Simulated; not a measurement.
# Pt3Yb, revPBE: a self-consistent calculation at fixed positions

Program: an electronic-structure code (development build), plane waves with its own PAW datasets. The cell is a known structure type with other elements put in, then strained and with its atoms displaced. It was generated, and needn't be a real material.

## Input

Lengths are in Å, energies in eV and positions fractional. Keys for the starting density, mixing and convergence are left out.

```yaml
crystal:
  lattice:
    - [4.201079, -0.010477, -0.012556]
    - [-0.010477, 4.185592, 0.086135]
    - [-0.012556, 0.086135, 4.207596]
  atoms:
    - { symbol: Pt, position: [0.009231, 0.582474, 0.488362] }
    - { symbol: Pt, position: [0.516492, 0.021575, 0.498707] }
    - { symbol: Pt, position: [0.500021, 0.500552, 0.966618] }
    - { symbol: Yb, position: [0.001517, 0.981447, 0.993109] }
kpoints:
  mp_grid: { grid: [4, 4, 4], shift: [0.0, 0.5, 0.5] }
magnetization:
  spin_polarized: false
scf:
  occupations: { method: fermi_dirac }
  lower_state_search: "off"
hamiltonian:
  pseudopotentials: { kind: paw }
  xc: revpbe
basis:
  ecutwfc: 420
```

## Result

- Free energy: -51404.5422 eV per cell, -12851.1356 eV per atom (its zero depends on the PAW datasets)
- Energy extrapolated to zero smearing: -51404.3891 eV per cell
- Valence electrons: 78
- k-points at the start of the run: 32
- Spin: not polarised

Electrons near each atom are the smooth valence density's integral over a sphere (radii in Å: Pt 1.40, Yb 1.40). The spheres may overlap, only waves up to 11 Å⁻¹ are summed, and the values aren't ionic charges.

| Atom | Electrons |
|---|---|
| Pt 1 | 16.94 |
| Pt 2 | 16.89 |
| Pt 3 | 16.88 |
| Yb 4 | 22.24 |

Long-wave Fourier components of the smooth valence density, as the integral over the cell of the density times exp(-iG·r), in electrons:

| h k l | d, Å | Re | Im |
|---|---|---|---|
| 0 0 1 | 4.205 | 5.25 | 2.58 |
| 1 0 0 | 4.201 | 5.57 | 0.45 |
| 0 1 0 | 4.183 | 7.08 | 7.27 |
| 0 1 1 | 3.028 | 4.58 | -2.94 |
| 1 0 -1 | 2.981 | 5.77 | 1.60 |
| 1 -1 0 | 2.971 | 6.55 | -7.18 |
| 1 0 1 | 2.963 | 5.70 | -2.88 |
| 1 1 0 | 2.957 | 7.51 | 10.1 |
| 0 1 -1 | 2.906 | 4.04 | -0.97 |
| 1 -1 -1 | 2.466 | 39.4 | -0.69 |
| 1 1 1 | 2.448 | 38.5 | -2.26 |
| 1 1 -1 | 2.391 | 36.9 | -8.01 |
| 1 -1 1 | 2.389 | 37.6 | 5.22 |
| 0 0 2 | 2.102 | 32.5 | 5.05 |

This state isn't known to be the ground state.
